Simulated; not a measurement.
# Cu2Al2S4, BLYP: a self-consistent calculation at fixed positions

Program: an electronic-structure code (development build), plane waves with its own PAW datasets. The cell is strained, with displaced atoms. It was generated, and needn't be a real material.

## Input

Lengths are in Å, energies in eV and positions fractional. Keys for the starting density, mixing and convergence are left out.

```yaml
crystal:
  lattice:
    - [-0.079239, 5.31207, 0.048652]
    - [5.370371, -0.079239, -0.036489]
    - [2.681291, 2.568782, -5.219092]
  atoms:
    - { symbol: Cu, position: [0.970245, 0.021365, 0.027112] }
    - { symbol: Cu, position: [0.759246, 0.217261, 0.533245] }
    - { symbol: Al, position: [0.526171, 0.477503, 0.034642] }
    - { symbol: Al, position: [0.230249, 0.744671, 0.539331] }
    - { symbol: S, position: [0.356763, 0.408977, 0.757531] }
    - { symbol: S, position: [0.641651, 0.167191, 0.238116] }
    - { symbol: S, position: [0.863054, 0.850346, 0.745326] }
    - { symbol: S, position: [0.183769, 0.607785, 0.257829] }
kpoints:
  mp_grid: { grid: [4, 4, 4], shift: [0.0, 0.0, 0.0] }
magnetization:
  spin_polarized: false
scf:
  occupations: { method: fermi_dirac }
  lower_state_search: "off"
hamiltonian:
  pseudopotentials: { kind: paw }
  xc: blyp
basis:
  ecutwfc: 420
```

## Result

- Free energy: -17981.3116 eV per cell, -2247.6640 eV per atom (its zero depends on the PAW datasets)
- Energy extrapolated to zero smearing: -17981.3116 eV per cell
- Valence electrons: 68
- k-points at the start of the run: 36
- Spin: not polarised

Electrons near each atom are the smooth valence density's integral over a sphere (radii in Å: Cu 1.40, Al 1.40, S 1.32). The spheres may overlap, only waves up to 11 Å⁻¹ are summed, and the values aren't ionic charges.

| Atom | Electrons |
|---|---|
| Cu 1 | 18.59 |
| Cu 2 | 18.71 |
| Al 3 | 3.07 |
| Al 4 | 2.65 |
| S 5 | 5.57 |
| S 6 | 5.78 |
| S 7 | 5.76 |
| S 8 | 5.53 |

Long-wave Fourier components of the smooth valence density, as the integral over the cell of the density times exp(-iG·r), in electrons:

| h k l | d, Å | Re | Im |
|---|---|---|---|
| 0 0 1 | 5.224 | 0.37 | 0.69 |
| 0 1 1 | 4.801 | 12.3 | 10.0 |
| 1 0 0 | 4.768 | 15.4 | 18.1 |
| 0 1 0 | 4.749 | 16.3 | -17.4 |
| 1 0 1 | 4.699 | 10.3 | -12.7 |
| 1 -1 0 | 3.832 | -0.03 | 10.9 |
| 1 1 1 | 3.721 | -0.23 | -3.62 |
| 1 -1 -1 | 3.123 | 28.7 | -4.74 |
| 1 -1 1 | 3.057 | 28.6 | 5.69 |
| 1 1 0 | 3.035 | 31.5 | 13.7 |
| 1 1 2 | 3.026 | 27.8 | -19.0 |
| 0 1 2 | 2.940 | 10.7 | -21.1 |
| 1 0 -1 | 2.937 | 15.1 | -9.48 |
| 0 1 -1 | 2.904 | 9.78 | 12.7 |

This state isn't known to be the ground state.
